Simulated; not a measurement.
# Au2Y2I4, r2SCAN with spin-orbit coupling: a self-consistent calculation at fixed positions

Program: an electronic-structure code (development build), plane waves with its own PAW datasets. The cell is a known structure type with other elements put in, at an estimated volume. It was generated, and needn't be a real material.

## Input

Lengths are in Å, energies in eV and positions fractional. Keys for the starting density, mixing and convergence are left out.

```yaml
crystal:
  lattice:
    - [2.314211, 4.008326, 0.0]
    - [-2.314211, 4.008326, 0.0]
    - [0.0, 0.0, 16.001118]
  atoms:
    - { symbol: Au, position: [0.3333, 0.3334, 0.25] }
    - { symbol: Au, position: [0.6666, 0.6667, 0.75] }
    - { symbol: "Y", position: [0.0, 0.0, 0.0] }
    - { symbol: "Y", position: [0.0, 0.0, 0.5] }
    - { symbol: I, position: [0.3333, 0.3334, 0.0816] }
    - { symbol: I, position: [0.6666, 0.6667, 0.5816] }
    - { symbol: I, position: [0.3333, 0.3334, 0.4184] }
    - { symbol: I, position: [0.6667, 0.6667, 0.9184] }
kpoints:
  mp_grid: { grid: [5, 5, 2], shift: [0.0, 0.0, 0.5] }
magnetization:
  noncollinear: true
  spin_orbit: true
scf:
  occupations: { method: fermi_dirac }
hamiltonian:
  pseudopotentials: { kind: paw_fr }
  xc: r2scan
basis:
  ecutwfc: 500
```

## Result

- Free energy: -64052.8430 eV per cell, -8006.6054 eV per atom (its zero depends on the PAW datasets)
- Energy extrapolated to zero smearing: -64052.7806 eV per cell
- Valence electrons: 128
- k-points at the start of the run: 25
- Spin: spinor wavefunctions, with every site's spin moment under 0.01 μB

Electrons near each atom are the smooth valence density's integral over a sphere (radii in Å: Au 1.40, Y 1.40, I 1.40). The spheres may overlap, only waves up to 11 Å⁻¹ are summed, and the values aren't ionic charges.

| Atom | Electrons |
|---|---|
| Au 1 | 17.80 |
| Au 2 | 17.80 |
| Y 3 | 8.94 |
| Y 4 | 8.94 |
| I 5 | 15.24 |
| I 6 | 15.24 |
| I 7 | 15.24 |
| I 8 | 15.24 |

Long-wave Fourier components of the smooth valence density, as its integral over the cell times exp(-iG·r), in electrons:

| h k l | d, Å | Re | Im |
|---|---|---|---|
| 0 0 2 | 8.001 | 15.9 | 0.00 |
| 0 1 0 | 4.008 | -25.5 | 0.01 |
| 1 0 0 | 4.008 | -25.5 | -0.01 |
| 1 1 0 | 4.008 | -25.5 | 0.00 |
| 0 0 4 | 4.000 | 20.3 | 0.00 |
| 0 1 1 | 3.888 | -45.1 | 0.01 |
| 0 1 -1 | 3.888 | 45.1 | -0.01 |
| 1 0 1 | 3.888 | -45.1 | -0.01 |
| 1 0 -1 | 3.888 | 45.1 | 0.01 |
| 1 1 1 | 3.888 | 45.1 | 0.00 |
| 1 1 -1 | 3.888 | -45.1 | 0.01 |
| 0 1 2 | 3.584 | 13.9 | 0.00 |
| 0 1 -2 | 3.584 | 13.9 | 0.00 |
| 1 0 2 | 3.584 | 13.9 | 0.01 |

This state isn't known to be the ground state.
